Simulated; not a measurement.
# Al4Be8, a composed functional: a self-consistent calculation at fixed positions

Program: an electronic-structure code (development build), plane waves with its own PAW datasets. The cell is a slab in vacuum. It was generated, and needn't be a real material.

## Input

Lengths are in Å, energies in eV and positions fractional. Keys for the starting density, mixing and convergence are left out.

```yaml
crystal:
  lattice:
    - [4.197773, 0.0, 0.0]
    - [0.020169, -5.975182, 0.0]
    - [0.0, 0.0, 20.39048129]
  atoms:
    - { symbol: Al, position: [0.153151, 0.142752, 0.42116581] }
    - { symbol: Al, position: [0.618402, 0.609599, 0.52153745] }
    - { symbol: Al, position: [0.622106, 0.361002, 0.42361884] }
    - { symbol: Al, position: [0.144142, 0.86205, 0.53215533] }
    - { symbol: Be, position: [0.369482, 0.759865, 0.41686118] }
    - { symbol: Be, position: [0.868958, 0.249614, 0.52461784] }
    - { symbol: Be, position: [0.864074, 0.717358, 0.42001099] }
    - { symbol: Be, position: [0.368153, 0.239897, 0.53455451] }
    - { symbol: Be, position: [0.126496, 0.499153, 0.47953433] }
    - { symbol: Be, position: [0.640293, 0.989972, 0.57275255] }
    - { symbol: Be, position: [0.612954, 0.993212, 0.47533285] }
    - { symbol: Be, position: [0.103507, 0.501019, 0.58313883] }
kpoints:
  mp_grid: { grid: [4, 3, 1], shift: [0.5, 0.0, 0.0] }
magnetization:
  spin_polarized: false
scf:
  occupations: { method: fermi_dirac }
  lower_state_search: "off"
hamiltonian:
  pseudopotentials: { kind: paw }
  xc: { exchange: rpbe, correlation: lda }
efield:
  axis: 3
  dipole_correction: true
basis:
  ecutwfc: 420
```

## Result

- Free energy: -2982.0004 eV per cell, -248.5000 eV per atom (its zero depends on the PAW datasets)
- Energy extrapolated to zero smearing: -2981.9676 eV per cell
- Valence electrons: 28
- k-points at the start of the run: 6
- Spin: not polarised

Electrons near each atom are the smooth valence density's integral over a sphere (radii in Å: Al 1.40, Be 1.31). The spheres may overlap, only waves up to 11 Å⁻¹ are summed, and the values aren't ionic charges.

| Atom | Electrons |
|---|---|
| Al 1 | 2.33 |
| Al 2 | 2.59 |
| Al 3 | 2.46 |
| Al 4 | 2.45 |
| Be 5 | 2.08 |
| Be 6 | 2.53 |
| Be 7 | 2.11 |
| Be 8 | 2.43 |
| Be 9 | 2.57 |
| Be 10 | 2.06 |
| Be 11 | 2.49 |
| Be 12 | 1.83 |

Long-wave Fourier components of the smooth valence density, as its integral over the cell times exp(-iG·r), in electrons:

| h k l | d, Å | Re | Im |
|---|---|---|---|
| 0 0 1 | 20.390 | -25.4 | -1.67 |
| 0 0 2 | 10.195 | 18.6 | 2.42 |
| 0 0 3 | 6.797 | -10.5 | -1.94 |
| 0 1 0 | 5.975 | -0.40 | -0.21 |
| 0 1 1 | 5.734 | 0.44 | 0.32 |
| 0 1 -1 | 5.734 | 0.26 | 0.15 |
| 0 1 2 | 5.155 | -0.45 | -0.47 |
| 0 1 -2 | 5.155 | -0.01 | -0.13 |
| 0 0 4 | 5.098 | 3.64 | 0.63 |
| 0 1 3 | 4.488 | 0.48 | 0.66 |
| 0 1 -3 | 4.488 | -0.26 | 0.14 |
| 1 0 0 | 4.198 | -0.36 | -0.16 |
| 1 0 1 | 4.112 | 0.37 | 0.34 |
| 1 0 -1 | 4.112 | 0.31 | -0.13 |

This state isn't known to be the ground state.
